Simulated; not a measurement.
# Er4Ir8, a composed functional +U: a self-consistent calculation at fixed positions

Program: an electronic-structure code (development build), plane waves with its own PAW datasets. The cell is strained, with displaced atoms. It was generated, and needn't be a real material.

## Input

Lengths are in Å, energies in eV and positions fractional. Keys for the starting density, mixing and convergence are left out.

```yaml
crystal:
  lattice:
    - [-3.632947, 0.015003, 3.640184]
    - [3.667409, -0.035306, 3.674646]
    - [-0.050309, 7.328339, -0.020303]
  atoms:
    - { symbol: Er, position: [0.001521, 0.986342, 0.007929] }
    - { symbol: Er, position: [0.487192, 0.504353, 0.474946] }
    - { symbol: Er, position: [0.005867, 0.496531, 0.247279] }
    - { symbol: Er, position: [0.50122, 0.009717, 0.757446] }
    - { symbol: Ir, position: [0.99001, 0.270762, 0.626197] }
    - { symbol: Ir, position: [0.523573, 0.773698, 0.116324] }
    - { symbol: Ir, position: [0.228898, 0.483302, 0.881205] }
    - { symbol: Ir, position: [0.756932, 0.025151, 0.378554] }
    - { symbol: Ir, position: [0.260907, 0.998565, 0.380454] }
    - { symbol: Ir, position: [0.731659, 0.48195, 0.86251] }
    - { symbol: Ir, position: [0.022743, 0.741162, 0.619596] }
    - { symbol: Ir, position: [0.492076, 0.250966, 0.118434] }
kpoints:
  mp_grid: { grid: [4, 4, 3], shift: [0.5, 0.0, 0.5] }
magnetization:
  spin_polarized: false
scf:
  occupations: { method: fermi_dirac }
hamiltonian:
  pseudopotentials: { kind: paw }
  xc: { exchange: b88, correlation: lda }
  hubbard:
    projectors: all-electron-ortho-atomic
    sites:
      - { species: Er, l: f, u_eff: 5.85 }
      - { species: Ir, l: d, u_eff: 3.52 }
basis:
  ecutwfc: 420
```

## Result

- Free energy: -145282.2001 eV per cell, -12106.8500 eV per atom (its zero depends on the PAW datasets)
- Energy extrapolated to zero smearing: -145282.0471 eV per cell
- Valence electrons: 224
- k-points at the start of the run: 24
- Spin: not polarised

Electrons near each atom are the smooth valence density's integral over a sphere (radii in Å: Er 1.40, Ir 1.40). The spheres may overlap, only waves up to 11 Å⁻¹ are summed, and the values aren't ionic charges.

| Atom | Electrons |
|---|---|
| Er 1 | 20.34 |
| Er 2 | 20.34 |
| Er 3 | 20.34 |
| Er 4 | 20.32 |
| Ir 5 | 16.61 |
| Ir 6 | 16.46 |
| Ir 7 | 16.52 |
| Ir 8 | 16.47 |
| Ir 9 | 16.49 |
| Ir 10 | 16.54 |
| Ir 11 | 16.46 |
| Ir 12 | 16.55 |

Eigenvalues of the Hubbard occupation matrices (for one spin):

- Er 1 4f: 0.00 0.98 0.99 0.99 0.99 0.99 0.99
- Er 2 4f: 0.00 0.98 0.98 0.99 0.99 0.99 0.99
- Er 3 4f: 0.00 0.98 0.98 0.99 0.99 0.99 0.99
- Er 4 4f: 0.00 0.97 0.98 0.99 0.99 0.99 0.99
- Ir 5 5d: 0.71 0.74 0.83 0.87 0.88
- Ir 6 5d: 0.71 0.72 0.85 0.88 0.89
- Ir 7 5d: 0.70 0.74 0.84 0.88 0.89
- Ir 8 5d: 0.72 0.73 0.83 0.88 0.89
- Ir 9 5d: 0.71 0.73 0.84 0.88 0.89
- Ir 10 5d: 0.71 0.74 0.83 0.87 0.89
- Ir 11 5d: 0.71 0.73 0.84 0.88 0.89
- Ir 12 5d: 0.71 0.73 0.84 0.88 0.89

Long-wave Fourier components of the smooth valence density, as its integral over the cell times exp(-iG·r), in electrons:

| h k l | d, Å | Re | Im |
|---|---|---|---|
| 0 0 1 | 7.328 | 1.18 | -2.42 |
| 0 1 0 | 5.191 | -0.70 | -4.66 |
| 1 0 0 | 5.143 | -0.08 | -1.94 |
| 0 1 -1 | 4.263 | 0.18 | 2.25 |
| 1 0 1 | 4.221 | -3.06 | 4.25 |
| 0 1 1 | 4.209 | 3.47 | -2.22 |
| 1 0 -1 | 4.198 | -2.19 | -0.29 |
| 0 0 2 | 3.664 | 2.51 | 4.36 |
| 1 1 0 | 3.657 | -2.22 | 3.78 |
| 1 -1 0 | 3.650 | -6.66 | 0.26 |
| 1 -1 1 | 3.285 | 6.50 | -6.98 |
| 1 1 -1 | 3.280 | -6.07 | 2.97 |
| 1 1 1 | 3.265 | -4.21 | -0.04 |
| 1 -1 -1 | 3.249 | 1.51 | 3.61 |

This state isn't known to be the ground state.
